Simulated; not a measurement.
# BaSnAg2Se4, PBE: a self-consistent calculation at fixed positions

Program: an electronic-structure code (development build), plane waves with its own PAW datasets. The cell is strained, with displaced atoms. It was generated, and needn't be a real material.

## Input

Lengths are in Å, energies in eV and positions fractional. Keys for the starting density, mixing and convergence are left out.

```yaml
crystal:
  lattice:
    - [-3.553538, 3.863775, 4.182271]
    - [3.69991, -3.829679, 4.276519]
    - [3.660596, 3.931255, -4.151602]
  atoms:
    - { symbol: Ba, position: [0.034314, 0.005442, 0.001731] }
    - { symbol: Sn, position: [0.484473, 0.495119, 0.99859] }
    - { symbol: Ag, position: [0.674587, 0.18133, 0.482638] }
    - { symbol: Ag, position: [0.282662, 0.799047, 0.492911] }
    - { symbol: Se, position: [0.528159, 0.527256, 0.425143] }
    - { symbol: Se, position: [0.136875, 0.119707, 0.595594] }
    - { symbol: Se, position: [0.479048, 0.884612, 0.010928] }
    - { symbol: Se, position: [0.861609, 0.457416, 0.977457] }
kpoints:
  mp_grid: { grid: [3, 3, 4], shift: [0.0, 0.5, 0.5] }
magnetization:
  spin_polarized: false
scf:
  occupations: { method: fermi_dirac, width: 0.0184 }
  lower_state_search: "off"
hamiltonian:
  pseudopotentials: { kind: paw }
  xc: pbe
basis:
  ecutwfc: 420
```

## Result

- Free energy: -49036.7624 eV per cell, -6129.5953 eV per atom (its zero depends on the PAW datasets)
- Energy extrapolated to zero smearing: -49036.7624 eV per cell
- Valence electrons: 126
- k-points at the start of the run: 18
- Spin: not polarised

Electrons near each atom are the smooth valence density's integral over a sphere (radii in Å: Ba 1.40, Sn 1.40, Ag 1.40, Se 1.40). The spheres may overlap, only waves up to 11 Å⁻¹ are summed, and the values aren't ionic charges.

| Atom | Electrons |
|---|---|
| Ba 1 | 7.30 |
| Sn 2 | 12.16 |
| Ag 3 | 17.95 |
| Ag 4 | 17.95 |
| Se 5 | 14.91 |
| Se 6 | 15.00 |
| Se 7 | 14.99 |
| Se 8 | 14.94 |

Long-wave Fourier components of the smooth valence density, as its integral over the cell times exp(-iG·r), in electrons:

| h k l | d, Å | Re | Im |
|---|---|---|---|
| 1 0 0 | 5.751 | -25.5 | -3.39 |
| 0 1 -1 | 5.710 | -22.5 | 1.73 |
| 0 1 0 | 5.645 | 0.77 | -1.47 |
| 1 0 -1 | 5.458 | -0.34 | -0.13 |
| 0 0 1 | 5.423 | -11.1 | 0.07 |
| 1 -1 0 | 5.277 | -10.3 | -4.53 |
| 1 1 -1 | 4.228 | -38.8 | -3.73 |
| 1 -1 1 | 3.896 | 3.75 | 5.90 |
| 1 -1 -1 | 3.678 | -0.72 | 0.12 |
| 1 1 0 | 3.384 | 31.0 | -31.1 |
| 0 2 -1 | 3.331 | 29.5 | 34.8 |
| 1 1 -2 | 3.286 | 33.8 | -33.0 |
| 2 0 -1 | 3.268 | 30.8 | 38.0 |
| 1 0 1 | 3.246 | 9.08 | 24.0 |

This state isn't known to be the ground state.
